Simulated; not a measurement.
# W2Al2B2, PBE: a self-consistent calculation at fixed positions

Program: an electronic-structure code (development build), plane waves with its own PAW datasets. The cell is strained, with displaced atoms. It was generated, and needn't be a real material.

## Input

Lengths are in Å, energies in eV and positions fractional. Keys for the starting density, mixing and convergence are left out.

```yaml
crystal:
  lattice:
    - [3.180151, -0.000376, 0.000554]
    - [1.590893, -6.905643, 0.000511]
    - [-0.000536, 0.000104, -3.081529]
  atoms:
    - { symbol: W, position: [0.877694, 0.198612, 0.693938] }
    - { symbol: W, position: [0.075444, 0.838184, 0.308194] }
    - { symbol: Al, position: [0.36646, 0.382678, 0.221239] }
    - { symbol: Al, position: [0.753822, 0.586367, 0.779475] }
    - { symbol: B, position: [0.371297, 0.076925, 0.326985] }
    - { symbol: B, position: [0.531545, 0.916526, 0.767759] }
kpoints:
  mp_grid: { grid: [6, 3, 6], shift: [0.5, 0.0, 0.5] }
magnetization:
  spin_polarized: false
scf:
  occupations: { method: gaussian, width: 0.0111 }
  lower_state_search: "off"
hamiltonian:
  pseudopotentials: { kind: paw }
  xc: pbe
basis:
  ecutwfc: 420
```

## Result

- Free energy: -22155.7413 eV per cell, -3692.6236 eV per atom (its zero depends on the PAW datasets)
- Energy extrapolated to zero smearing: -22155.7412 eV per cell
- Valence electrons: 40
- k-points at the start of the run: 54
- Spin: not polarised

Electrons near each atom are the smooth valence density's integral over a sphere (radii in Å: W 1.40, Al 1.40, B 1.15). The spheres may overlap, only waves up to 11 Å⁻¹ are summed, and the values aren't ionic charges.

| Atom | Electrons |
|---|---|
| W 1 | 13.13 |
| W 2 | 12.92 |
| Al 3 | 3.01 |
| Al 4 | 2.57 |
| B 5 | 3.62 |
| B 6 | 3.35 |

Long-wave Fourier components of the smooth valence density, as its integral over the cell times exp(-iG·r), in electrons:

| h k l | d, Å | Re | Im |
|---|---|---|---|
| 0 1 0 | 6.905 | 11.3 | -1.50 |
| 0 2 0 | 3.453 | -8.39 | 2.72 |
| 1 1 0 | 3.099 | 10.3 | -0.46 |
| 1 0 0 | 3.099 | 9.48 | 1.20 |
| 0 0 1 | 3.082 | -5.79 | 0.20 |
| 0 1 -1 | 2.814 | -12.5 | 1.84 |
| 0 1 1 | 2.814 | 7.26 | -0.74 |
| 1 2 0 | 2.617 | -2.37 | -0.77 |
| 1 -1 0 | 2.616 | -2.94 | -1.19 |
| 0 3 0 | 2.302 | -9.00 | 3.33 |
| 0 2 -1 | 2.299 | -3.73 | 1.57 |
| 0 2 1 | 2.299 | 7.75 | -1.83 |
| 1 1 -1 | 2.186 | -6.69 | -0.11 |
| 1 0 -1 | 2.185 | 3.14 | 0.93 |

This state isn't known to be the ground state.
